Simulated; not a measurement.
# Sn4Ca4Sr3Na, a composed functional: a self-consistent calculation at fixed positions

Program: an electronic-structure code (development build), plane waves with its own PAW datasets. The cell is a crystal's, with a point defect. It was generated, and needn't be a real material.

## Input

Lengths are in Å, energies in eV and positions fractional. Keys for the starting density, mixing and convergence are left out.

```yaml
crystal:
  lattice:
    - [8.253874, -0.053494, 0.00848]
    - [-0.032829, 5.124124, -0.016934]
    - [0.009753, -0.031735, 9.579531]
  atoms:
    - { symbol: Sn, position: [0.236579, 0.203135, 0.396209] }
    - { symbol: Sn, position: [0.206322, 0.758439, 0.891014] }
    - { symbol: Sn, position: [0.756674, 0.306787, 0.103909] }
    - { symbol: Sn, position: [0.739424, 0.787643, 0.598271] }
    - { symbol: Ca, position: [0.148892, 0.213849, 0.068875] }
    - { symbol: Ca, position: [0.336082, 0.707546, 0.553867] }
    - { symbol: Ca, position: [0.631185, 0.262874, 0.419542] }
    - { symbol: Ca, position: [0.871141, 0.719469, 0.926813] }
    - { symbol: Sr, position: [0.033714, 0.24262, 0.695427] }
    - { symbol: Na, position: [0.484987, 0.774619, 0.192454] }
    - { symbol: Sr, position: [0.483118, 0.251123, 0.813445] }
    - { symbol: Sr, position: [0.970856, 0.759404, 0.317217] }
kpoints:
  mp_grid: { grid: [2, 4, 2], shift: [0.0, 0.5, 0.0] }
magnetization:
  spin_polarized: false
scf:
  occupations: { method: fermi_dirac }
  lower_state_search: "off"
hamiltonian:
  pseudopotentials: { kind: paw }
  xc: { exchange: r2scan, correlation: pbe }
basis:
  ecutwfc: 500
```

## Result

- Free energy: -43599.9154 eV per cell, -3633.3263 eV per atom (its zero depends on the PAW datasets)
- Energy extrapolated to zero smearing: -43599.8096 eV per cell
- Valence electrons: 135
- k-points at the start of the run: 8
- Spin: not polarised

Electrons near each atom are the smooth valence density's integral over a sphere (radii in Å: Sn 1.40, Ca 1.40, Sr 1.40, Na 1.40). The spheres may overlap, only waves up to 11 Å⁻¹ are summed, and the values aren't ionic charges.

| Atom | Electrons |
|---|---|
| Sn 1 | 12.37 |
| Sn 2 | 12.43 |
| Sn 3 | 12.30 |
| Sn 4 | 12.29 |
| Ca 5 | 8.42 |
| Ca 6 | 8.41 |
| Ca 7 | 8.38 |
| Ca 8 | 8.50 |
| Sr 9 | 8.01 |
| Na 10 | 8.18 |
| Sr 11 | 7.96 |
| Sr 12 | 8.01 |

Long-wave Fourier components of the smooth valence density, as its integral over the cell times exp(-iG·r), in electrons:

| h k l | d, Å | Re | Im |
|---|---|---|---|
| 0 0 1 | 9.579 | -0.87 | -0.70 |
| 1 0 0 | 8.253 | 5.12 | -3.26 |
| 1 0 1 | 6.259 | 13.0 | 3.44 |
| 1 0 -1 | 6.247 | 6.60 | -2.61 |
| 0 1 0 | 5.124 | 2.18 | 1.30 |
| 0 0 2 | 4.790 | 10.6 | 2.98 |
| 0 1 -1 | 4.530 | 7.66 | -0.10 |
| 0 1 1 | 4.506 | -16.7 | -1.27 |
| 1 -1 0 | 4.378 | 3.38 | -8.08 |
| 1 1 0 | 4.328 | -1.30 | -4.17 |
| 1 0 2 | 4.146 | 23.9 | 4.14 |
| 1 0 -2 | 4.139 | -19.8 | -3.87 |
| 2 0 0 | 4.127 | -21.2 | -5.84 |
| 1 -1 1 | 3.992 | -17.0 | -6.37 |

This state isn't known to be the ground state.
